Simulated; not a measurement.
# Zn2Tl2Ba2, PBE0: a self-consistent calculation at fixed positions

Program: an electronic-structure code (development build), plane waves with its own PAW datasets. The cell is a known structure type with other elements put in, then strained and with its atoms displaced. It was generated, and needn't be a real material.

## Input

Lengths are in Å, energies in eV and positions fractional. Keys for the starting density, mixing and convergence are left out.

```yaml
crystal:
  lattice:
    - [4.797391, -0.008191, -0.016257]
    - [-2.405789, 4.149023, 0.030191]
    - [-0.032921, 0.051588, 9.725005]
  atoms:
    - { symbol: Zn, position: [0.334744, 0.673102, 0.739577] }
    - { symbol: Zn, position: [0.678052, 0.358873, 0.246962] }
    - { symbol: Tl, position: [0.324039, 0.673918, 0.231816] }
    - { symbol: Tl, position: [0.625294, 0.295439, 0.744661] }
    - { symbol: Ba, position: [0.017427, 0.988737, 0.998487] }
    - { symbol: Ba, position: [0.985034, 0.992219, 0.492241] }
kpoints:
  mp_grid: { grid: [3, 3, 1], shift: [0, 0, 0] }
magnetization:
  spin_polarized: false
scf:
  occupations: { method: methfessel_paxton, width: 0.1326 }
hamiltonian:
  pseudopotentials: { kind: paw }
  xc: pbe0
basis:
  ecutwfc: 420
```

## Result

The hybrid ran on the mesh above. Its free energy and density were then corrected to a 4×4×2 mesh, by adding the change that a PBE run showed between the two meshes.

- Free energy: -41435.5252 eV per cell, -6905.9209 eV per atom (its zero depends on the PAW datasets)
- Valence electrons: 70
- k-points at the start of the run: 5
- Spin: not polarised

Electrons near each atom are the smooth valence density's integral over a sphere (radii in Å: Zn 1.40, Tl 1.40, Ba 1.40). The spheres may overlap, only waves up to 11 Å⁻¹ are summed, and the values aren't ionic charges.

| Atom | Electrons |
|---|---|
| Zn 1 | 11.15 |
| Zn 2 | 11.14 |
| Tl 3 | 11.40 |
| Tl 4 | 11.41 |
| Ba 5 | 7.34 |
| Ba 6 | 7.34 |

Long-wave Fourier components of the smooth valence density, as its integral over the cell times exp(-iG·r), in electrons:

| h k l | d, Å | Re | Im |
|---|---|---|---|
| 0 0 1 | 9.724 | 0.47 | -0.30 |
| 0 0 2 | 4.862 | -28.0 | -3.98 |
| 1 -1 0 | 4.158 | -8.43 | -1.90 |
| 1 0 0 | 4.146 | -9.13 | -1.42 |
| 0 1 0 | 4.145 | -6.80 | 1.07 |
| 1 -1 -1 | 3.839 | 1.78 | -0.41 |
| 0 1 1 | 3.828 | 0.05 | 3.50 |
| 1 0 -1 | 3.815 | -2.91 | 1.73 |
| 1 0 1 | 3.813 | 2.93 | -4.43 |
| 1 -1 1 | 3.808 | -2.36 | -1.02 |
| 0 1 -1 | 3.798 | -0.38 | -2.31 |
| 0 0 3 | 3.241 | -0.51 | -0.67 |
| 1 -1 -2 | 3.178 | 21.7 | -1.67 |
| 0 1 2 | 3.171 | 24.0 | 2.23 |

This state isn't known to be the ground state.
